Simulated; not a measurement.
# Zn8Sn8Sr8, PBE: a self-consistent calculation at fixed positions

Program: an electronic-structure code (development build), plane waves with its own PAW datasets. The cell is disordered. It was generated, and needn't be a real material.

## Input

Lengths are in Å, energies in eV and positions fractional. Keys for the starting density, mixing and convergence are left out.

```yaml
crystal:
  lattice:
    - [9.853037, -1.019009, -0.719118]
    - [-0.405074, 7.324711, -0.671539]
    - [-0.470628, -2.173154, 10.34623]
  atoms:
    - { symbol: Zn, position: [0.670588, 0.971113, 0.820208] }
    - { symbol: Zn, position: [0.323727, 0.544755, 0.514262] }
    - { symbol: Zn, position: [0.565681, 0.988291, 0.578228] }
    - { symbol: Zn, position: [0.393473, 0.644439, 0.287148] }
    - { symbol: Zn, position: [0.093227, 0.767658, 0.71753] }
    - { symbol: Zn, position: [0.281685, 0.976857, 0.000579] }
    - { symbol: Zn, position: [0.617028, 0.010807, 0.070688] }
    - { symbol: Zn, position: [0.166432, 0.036408, 0.603782] }
    - { symbol: Sn, position: [0.073587, 0.634882, 0.94008] }
    - { symbol: Sn, position: [0.297182, 0.048974, 0.384883] }
    - { symbol: Sn, position: [0.835225, 0.201551, 0.648174] }
    - { symbol: Sn, position: [0.890067, 0.309102, 0.124649] }
    - { symbol: Sn, position: [0.381049, 0.884351, 0.745255] }
    - { symbol: Sn, position: [0.180482, 0.436483, 0.70761] }
    - { symbol: Sn, position: [0.423377, 0.282011, 0.682698] }
    - { symbol: Sn, position: [0.667213, 0.512059, 0.124729] }
    - { symbol: Sr, position: [0.537369, 0.301472, 0.319339] }
    - { symbol: Sr, position: [0.894102, 0.874576, 0.130796] }
    - { symbol: Sr, position: [0.061563, 0.174257, 0.884585] }
    - { symbol: Sr, position: [0.709813, 0.553362, 0.830508] }
    - { symbol: Sr, position: [0.395934, 0.594072, 0.979702] }
    - { symbol: Sr, position: [0.810639, 0.6442, 0.534869] }
    - { symbol: Sr, position: [0.019405, 0.239222, 0.419161] }
    - { symbol: Sr, position: [0.088402, 0.672176, 0.342882] }
kpoints:
  mp_grid: { grid: [2, 3, 2], shift: [0.5, 0.0, 0.0] }
magnetization:
  spin_polarized: false
scf:
  occupations: { method: fermi_dirac }
  lower_state_search: "off"
hamiltonian:
  pseudopotentials: { kind: paw }
  xc: pbe
basis:
  ecutwfc: 420
```

## Result

- Free energy: -103099.3888 eV per cell, -4295.8079 eV per atom (its zero depends on the PAW datasets)
- Energy extrapolated to zero smearing: -103099.1660 eV per cell
- Valence electrons: 288
- k-points at the start of the run: 6
- Spin: not polarised

Electrons near each atom are the smooth valence density's integral over a sphere (radii in Å: Zn 1.40, Sn 1.40, Sr 1.40). The spheres may overlap, only waves up to 11 Å⁻¹ are summed, and the values aren't ionic charges.

| Atom | Electrons |
|---|---|
| Zn 1 | 11.04 |
| Zn 2 | 11.08 |
| Zn 3 | 11.08 |
| Zn 4 | 10.98 |
| Zn 5 | 11.25 |
| Zn 6 | 11.02 |
| Zn 7 | 11.03 |
| Zn 8 | 11.27 |
| Sn 9 | 12.30 |
| Sn 10 | 12.26 |
| Sn 11 | 12.22 |
| Sn 12 | 12.28 |
| Sn 13 | 12.20 |
| Sn 14 | 12.44 |
| Sn 15 | 12.29 |
| Sn 16 | 12.29 |
| Sr 17 | 8.07 |
| Sr 18 | 8.11 |
| Sr 19 | 8.10 |
| Sr 20 | 8.10 |
| Sr 21 | 8.10 |
| Sr 22 | 8.01 |
| Sr 23 | 8.12 |
| Sr 24 | 8.11 |

Long-wave Fourier components of the smooth valence density, as the integral over the cell of the density times exp(-iG·r), in electrons:

| h k l | d, Å | Re | Im |
|---|---|---|---|
| 0 0 1 | 10.017 | -4.21 | 35.2 |
| 1 0 0 | 9.715 | -5.87 | -26.8 |
| 1 0 -1 | 7.543 | -12.4 | 22.8 |
| 0 1 0 | 6.925 | 8.21 | 1.75 |
| 0 1 -1 | 6.760 | -3.70 | -1.29 |
| 1 0 1 | 6.517 | 21.5 | 32.9 |
| 1 -1 0 | 6.212 | -28.6 | 0.90 |
| 1 -1 1 | 5.780 | -17.9 | -9.30 |
| 1 1 -1 | 5.343 | 18.9 | 11.1 |
| 1 1 0 | 5.200 | 5.42 | -5.71 |
| 0 1 1 | 5.016 | -3.45 | 33.2 |
| 0 0 2 | 5.009 | -5.38 | -26.5 |
| 1 -1 -1 | 4.890 | -1.88 | 9.54 |
| 2 0 0 | 4.858 | -9.82 | -3.62 |

This state isn't known to be the ground state.
